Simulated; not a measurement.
# SnSrMg, PBE: a self-consistent calculation at fixed positions

Program: an electronic-structure code (development build), plane waves with its own PAW datasets. The cell is a known structure type with other elements put in, then strained and with its atoms displaced. It was generated, and needn't be a real material.

## Input

Lengths are in Å, energies in eV and positions fractional. Keys for the starting density, mixing and convergence are left out.

```yaml
crystal:
  lattice:
    - [0.008837, 3.481248, 3.351761]
    - [3.513243, -0.003209, 3.363806]
    - [3.465707, 3.445757, 0.044328]
  atoms:
    - { symbol: Sn, position: [0.998394, 0.999105, 0.000372] }
    - { symbol: Sr, position: [0.252738, 0.240053, 0.26432] }
    - { symbol: Mg, position: [0.505968, 0.500433, 0.491564] }
kpoints:
  mp_grid: { grid: [5, 5, 5], shift: [0.0, 0.0, 0.5] }
magnetization:
  spin_polarized: false
scf:
  occupations: { method: fermi_dirac }
  lower_state_search: "off"
hamiltonian:
  pseudopotentials: { kind: paw }
  xc: pbe
basis:
  ecutwfc: 420
```

## Result

- Free energy: -11490.9553 eV per cell, -3830.3184 eV per atom (its zero depends on the PAW datasets)
- Energy extrapolated to zero smearing: -11490.9265 eV per cell
- Valence electrons: 34
- k-points at the start of the run: 63
- Spin: not polarised

Electrons near each atom are the smooth valence density's integral over a sphere (radii in Å: Sn 1.40, Sr 1.40, Mg 1.40). The spheres may overlap, only waves up to 11 Å⁻¹ are summed, and the values aren't ionic charges.

| Atom | Electrons |
|---|---|
| Sn 1 | 12.39 |
| Sr 2 | 8.34 |
| Mg 3 | 8.91 |

Long-wave Fourier components of the smooth valence density, as the integral over the cell of the density times exp(-iG·r), in electrons:

| h k l | d, Å | Re | Im |
|---|---|---|---|
| 0 1 0 | 3.980 | 2.56 | -5.99 |
| 1 1 1 | 3.977 | 2.45 | 6.10 |
| 1 0 0 | 3.962 | 2.06 | -5.64 |
| 0 0 1 | 3.908 | 1.58 | -6.39 |
| 0 1 1 | 3.485 | 11.2 | 0.56 |
| 1 0 1 | 3.465 | 11.2 | 0.77 |
| 1 1 0 | 3.335 | 11.0 | -0.40 |
| 1 -1 0 | 2.471 | 16.7 | -0.47 |
| 1 1 2 | 2.443 | 16.5 | 0.04 |
| 1 2 1 | 2.430 | 16.4 | 0.25 |
| 2 1 1 | 2.414 | 16.3 | -0.21 |
| 0 1 -1 | 2.391 | 16.1 | 0.20 |
| 1 0 -1 | 2.390 | 16.1 | -0.26 |
| 0 2 1 | 2.106 | -0.50 | 2.39 |

This state isn't known to be the ground state.
